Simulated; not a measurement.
# Au5Sr, a composed functional: a self-consistent calculation at fixed positions

Program: an electronic-structure code (development build), plane waves with its own PAW datasets. The cell is a crystal's, with a point defect. It was generated, and needn't be a real material.

## Input

Lengths are in Å, energies in eV and positions fractional. Keys for the starting density, mixing and convergence are left out.

```yaml
crystal:
  lattice:
    - [2.960446, 5.059501, -0.04334]
    - [-2.822481, 4.979847, -0.037801]
    - [-0.004519, -0.038222, 4.754458]
  atoms:
    - { symbol: Au, position: [0.331321, 0.351062, 0.999798] }
    - { symbol: Sr, position: [0.660506, 0.666401, 0.999389] }
    - { symbol: Au, position: [0.494069, 0.49628, 0.492936] }
    - { symbol: Au, position: [0.500588, 0.008688, 0.507669] }
    - { symbol: Au, position: [0.995074, 0.503016, 0.506667] }
    - { symbol: Au, position: [0.016354, 0.981745, 0.987981] }
kpoints:
  mp_grid: { grid: [4, 4, 4], shift: [0.5, 0.0, 0.5] }
magnetization:
  spin_polarized: false
scf:
  occupations: { method: fermi_dirac }
  lower_state_search: "off"
hamiltonian:
  pseudopotentials: { kind: paw }
  xc: { exchange: rpbe, correlation: pbe }
basis:
  ecutwfc: 420
```

## Result

- Free energy: -69368.9000 eV per cell, -11561.4833 eV per atom (its zero depends on the PAW datasets)
- Energy extrapolated to zero smearing: -69368.8828 eV per cell
- Valence electrons: 105
- k-points at the start of the run: 32
- Spin: not polarised

Electrons near each atom are the smooth valence density's integral over a sphere (radii in Å: Au 1.40, Sr 1.40). The spheres may overlap, only waves up to 11 Å⁻¹ are summed, and the values aren't ionic charges.

| Atom | Electrons |
|---|---|
| Au 1 | 17.79 |
| Sr 2 | 8.22 |
| Au 3 | 17.84 |
| Au 4 | 17.82 |
| Au 5 | 17.80 |
| Au 6 | 17.66 |

Long-wave Fourier components of the smooth valence density, as the integral over the cell of the density times exp(-iG·r), in electrons:

| h k l | d, Å | Re | Im |
|---|---|---|---|
| 1 0 0 | 5.070 | -11.6 | -9.33 |
| 1 1 0 | 5.018 | -9.74 | 9.86 |
| 0 1 0 | 4.951 | -12.9 | -5.55 |
| 0 0 1 | 4.754 | -8.54 | 1.92 |
| 1 0 -1 | 3.485 | 16.8 | -9.75 |
| 1 1 -1 | 3.479 | 18.3 | 6.80 |
| 1 0 1 | 3.452 | 16.8 | -6.78 |
| 0 1 -1 | 3.440 | 15.7 | -5.27 |
| 1 1 1 | 3.424 | 18.1 | 5.17 |
| 0 1 1 | 3.418 | 15.4 | -2.03 |
| 2 1 0 | 2.930 | 16.0 | -4.02 |
| 1 -1 0 | 2.891 | 15.5 | -1.89 |
| 1 2 0 | 2.861 | 15.4 | -0.49 |
| 2 0 0 | 2.535 | 32.5 | 4.30 |

This state isn't known to be the ground state.
